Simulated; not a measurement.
# ScB2, a composed functional: a self-consistent calculation at fixed positions

Program: an electronic-structure code (development build), plane waves with its own PAW datasets. The cell is a known structure type with other elements put in, at an estimated volume. It was generated, and needn't be a real material.

## Input

Lengths are in Å, energies in eV and positions fractional. Keys for the starting density, mixing and convergence are left out.

```yaml
crystal:
  lattice:
    - [1.603715, 2.777712, 0.0]
    - [-1.603715, 2.777712, 0.0]
    - [0.0, 0.0, 3.418351]
  atoms:
    - { symbol: Sc, position: [0.0, 0.0, 0.0] }
    - { symbol: B, position: [0.3333, 0.3334, 0.5] }
    - { symbol: B, position: [0.6666, 0.6667, 0.5] }
kpoints:
  mp_grid: { grid: [6, 6, 5], shift: [0.0, 0.0, 0.0] }
magnetization:
  spin_polarized: false
scf:
  occupations: { method: fermi_dirac }
  lower_state_search: "off"
hamiltonian:
  pseudopotentials: { kind: paw }
  xc: { exchange: r2scan, correlation: pbe }
basis:
  ecutwfc: 500
```

## Result

- Free energy: -2456.6138 eV per cell, -818.8713 eV per atom (its zero depends on the PAW datasets)
- Energy extrapolated to zero smearing: -2456.5941 eV per cell
- Valence electrons: 17
- k-points at the start of the run: 39
- Spin: not polarised

Electrons near each atom are the smooth valence density's integral over a sphere (radii in Å: Sc 1.40, B 1.15). The spheres may overlap, only waves up to 11 Å⁻¹ are summed, and the values aren't ionic charges.

| Atom | Electrons |
|---|---|
| Sc 1 | 9.86 |
| B 2 | 3.14 |
| B 3 | 3.14 |

Long-wave Fourier components of the smooth valence density, as its integral over the cell times exp(-iG·r), in electrons:

| h k l | d, Å | Re | Im |
|---|---|---|---|
| 0 0 1 | 3.418 | 3.68 | 0.00 |
| 0 1 0 | 2.778 | 4.61 | 0.00 |
| 1 0 0 | 2.778 | 4.61 | 0.00 |
| 1 1 0 | 2.778 | 4.61 | 0.00 |
| 0 1 1 | 2.156 | 5.17 | 0.00 |
| 0 1 -1 | 2.156 | 5.17 | 0.00 |
| 1 0 1 | 2.156 | 5.17 | 0.00 |
| 1 0 -1 | 2.156 | 5.17 | 0.00 |
| 1 1 1 | 2.156 | 5.17 | 0.00 |
| 1 1 -1 | 2.156 | 5.17 | 0.00 |
| 0 0 2 | 1.709 | 3.47 | 0.00 |
| 1 -1 0 | 1.604 | 2.90 | 0.00 |
| 1 2 0 | 1.604 | 2.90 | 0.00 |
| 2 1 0 | 1.604 | 2.90 | 0.00 |

This state isn't known to be the ground state.
